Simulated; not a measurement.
# Fe2Cd2Sb, r2SCAN +U: a self-consistent calculation at fixed positions

Program: an electronic-structure code (development build), plane waves with its own PAW datasets. The cell is a known structure type with other elements put in, at an estimated volume. It was generated, and needn't be a real material.

## Input

Lengths are in Å, energies in eV and positions fractional. Keys for the starting density, mixing and convergence are left out.

```yaml
crystal:
  lattice:
    - [0.0, 4.169081, 0.0]
    - [4.169081, 0.0, 0.0]
    - [2.08454, 2.08454, -5.569906]
  atoms:
    - { symbol: Fe, position: [0.75, 0.25, 0.5] }
    - { symbol: Fe, position: [0.25, 0.75, 0.5] }
    - { symbol: Cd, position: [0.375, 0.375, 0.25] }
    - { symbol: Cd, position: [0.625, 0.625, 0.75] }
    - { symbol: Sb, position: [0.0, 0.0, 0.0] }
kpoints:
  mp_grid: { grid: [5, 5, 3], shift: [0.0, 0.0, 0.5] }
magnetization:
  spin_polarized: false
scf:
  occupations: { method: fermi_dirac }
  lower_state_search: "off"
hamiltonian:
  pseudopotentials: { kind: paw }
  xc: r2scan
  hubbard:
    projectors: all-electron-ortho-atomic
    sites: [{ species: Cd, l: d, u_eff: 6.48 }]
basis:
  ecutwfc: 500
```

## Result

- Free energy: -32000.0743 eV per cell, -6400.0149 eV per atom (its zero depends on the PAW datasets)
- Energy extrapolated to zero smearing: -31999.8820 eV per cell
- Valence electrons: 87
- k-points at the start of the run: 24
- Spin: not polarised

Electrons near each atom are the smooth valence density's integral over a sphere (radii in Å: Fe 1.40, Cd 1.40, Sb 1.40). The spheres may overlap, only waves up to 11 Å⁻¹ are summed, and the values aren't ionic charges.

| Atom | Electrons |
|---|---|
| Fe 1 | 15.53 |
| Fe 2 | 15.53 |
| Cd 3 | 19.07 |
| Cd 4 | 19.07 |
| Sb 5 | 12.86 |

Eigenvalues of the Hubbard occupation matrices (for one spin):

- Cd 3 4d: 0.99 0.99 0.99 1.00 1.00
- Cd 4 4d: 0.99 0.99 0.99 1.00 1.00

Long-wave Fourier components of the smooth valence density, as its integral over the cell times exp(-iG·r), in electrons:

| h k l | d, Å | Re | Im |
|---|---|---|---|
| 0 0 1 | 5.570 | -16.3 | 0.00 |
| 0 1 1 | 3.905 | -11.4 | 0.00 |
| 1 0 1 | 3.905 | -11.4 | 0.00 |
| 0 1 0 | 3.905 | -11.4 | 0.00 |
| 1 0 0 | 3.905 | -11.4 | 0.00 |
| 1 1 1 | 2.948 | 12.6 | 0.00 |
| 1 -1 0 | 2.948 | 12.6 | 0.00 |
| 0 0 2 | 2.785 | 4.61 | 0.00 |
| 0 1 2 | 2.773 | 26.3 | 0.00 |
| 0 1 -1 | 2.773 | 26.3 | 0.00 |
| 1 0 2 | 2.773 | 26.3 | 0.00 |
| 1 0 -1 | 2.773 | 26.3 | 0.00 |
| 1 1 0 | 2.606 | 28.6 | 0.00 |
| 1 1 2 | 2.606 | 28.6 | 0.00 |

This state isn't known to be the ground state.
